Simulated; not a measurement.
# C4N8Hg4, PBE: a self-consistent calculation at fixed positions

Program: an electronic-structure code (development build), plane waves with its own PAW datasets. The cell is disordered. It was generated, and needn't be a real material.

## Input

Lengths are in Å, energies in eV and positions fractional. Keys for the starting density, mixing and convergence are left out.

```yaml
crystal:
  lattice:
    - [4.987919, -0.056748, -3.828964]
    - [1.663795, 7.755376, 0.551501]
    - [1.858573, -0.23166, 5.335813]
  atoms:
    - { symbol: C, position: [0.991607, 0.962932, 0.316672] }
    - { symbol: C, position: [0.28559, 0.828376, 0.676404] }
    - { symbol: C, position: [0.332792, 0.668813, 0.217588] }
    - { symbol: C, position: [0.727111, 0.425667, 0.514091] }
    - { symbol: "N", position: [0.251171, 0.331826, 0.804177] }
    - { symbol: "N", position: [0.951456, 0.694909, 0.160624] }
    - { symbol: "N", position: [0.680226, 0.157908, 0.080333] }
    - { symbol: "N", position: [0.888986, 0.199374, 0.826965] }
    - { symbol: "N", position: [0.44469, 0.329958, 0.215731] }
    - { symbol: "N", position: [0.201531, 0.574089, 0.53497] }
    - { symbol: "N", position: [0.638729, 0.873699, 0.91726] }
    - { symbol: "N", position: [0.086262, 0.58234, 0.873754] }
    - { symbol: Hg, position: [0.050574, 0.302508, 0.308604] }
    - { symbol: Hg, position: [0.306737, 0.017356, 0.08319] }
    - { symbol: Hg, position: [0.605418, 0.531551, 0.914094] }
    - { symbol: Hg, position: [0.72518, 0.774599, 0.503453] }
kpoints:
  mp_grid: { grid: [3, 3, 4], shift: [0.5, 0.5, 0.5] }
magnetization:
  spin_polarized: false
scf:
  occupations: { method: fermi_dirac }
  lower_state_search: "off"
hamiltonian:
  pseudopotentials: { kind: paw }
  xc: pbe
basis:
  ecutwfc: 420
```

## Result

- Free energy: -59273.5758 eV per cell, -3704.5985 eV per atom (its zero depends on the PAW datasets)
- Energy extrapolated to zero smearing: -59273.3988 eV per cell
- Valence electrons: 136
- k-points at the start of the run: 18
- Spin: not polarised

Electrons near each atom are the smooth valence density's integral over a sphere (radii in Å: C 1.06, N 1.02, Hg 1.40). The spheres may overlap, only waves up to 11 Å⁻¹ are summed, and the values aren't ionic charges.

| Atom | Electrons |
|---|---|
| C 1 | 2.95 |
| C 2 | 2.93 |
| C 3 | 2.93 |
| C 4 | 2.94 |
| N 5 | 4.13 |
| N 6 | 4.17 |
| N 7 | 4.14 |
| N 8 | 4.13 |
| N 9 | 4.18 |
| N 10 | 4.18 |
| N 11 | 4.17 |
| N 12 | 4.14 |
| Hg 13 | 18.32 |
| Hg 14 | 18.33 |
| Hg 15 | 18.32 |
| Hg 16 | 18.34 |

Long-wave Fourier components of the smooth valence density, as the integral over the cell of the density times exp(-iG·r), in electrons:

| h k l | d, Å | Re | Im |
|---|---|---|---|
| 0 1 0 | 7.823 | -9.71 | 3.53 |
| 1 0 0 | 5.901 | -1.67 | 2.68 |
| 0 0 1 | 5.319 | 13.9 | -13.9 |
| 1 1 0 | 5.101 | -18.3 | -25.1 |
| 1 0 -1 | 4.813 | -5.55 | 2.09 |
| 0 1 1 | 4.711 | -9.81 | -23.5 |
| 1 -1 0 | 4.399 | 17.0 | 3.33 |
| 0 1 -1 | 4.140 | 18.2 | 0.60 |
| 1 -1 -1 | 4.100 | -7.17 | -27.7 |
| 1 1 -1 | 4.098 | 18.8 | -21.1 |
| 0 2 0 | 3.911 | -4.02 | 3.80 |
| 1 2 0 | 3.517 | -21.2 | -12.0 |
| 1 0 1 | 3.431 | -28.4 | -22.6 |
| 0 2 1 | 3.382 | 36.8 | -7.37 |

This state isn't known to be the ground state.
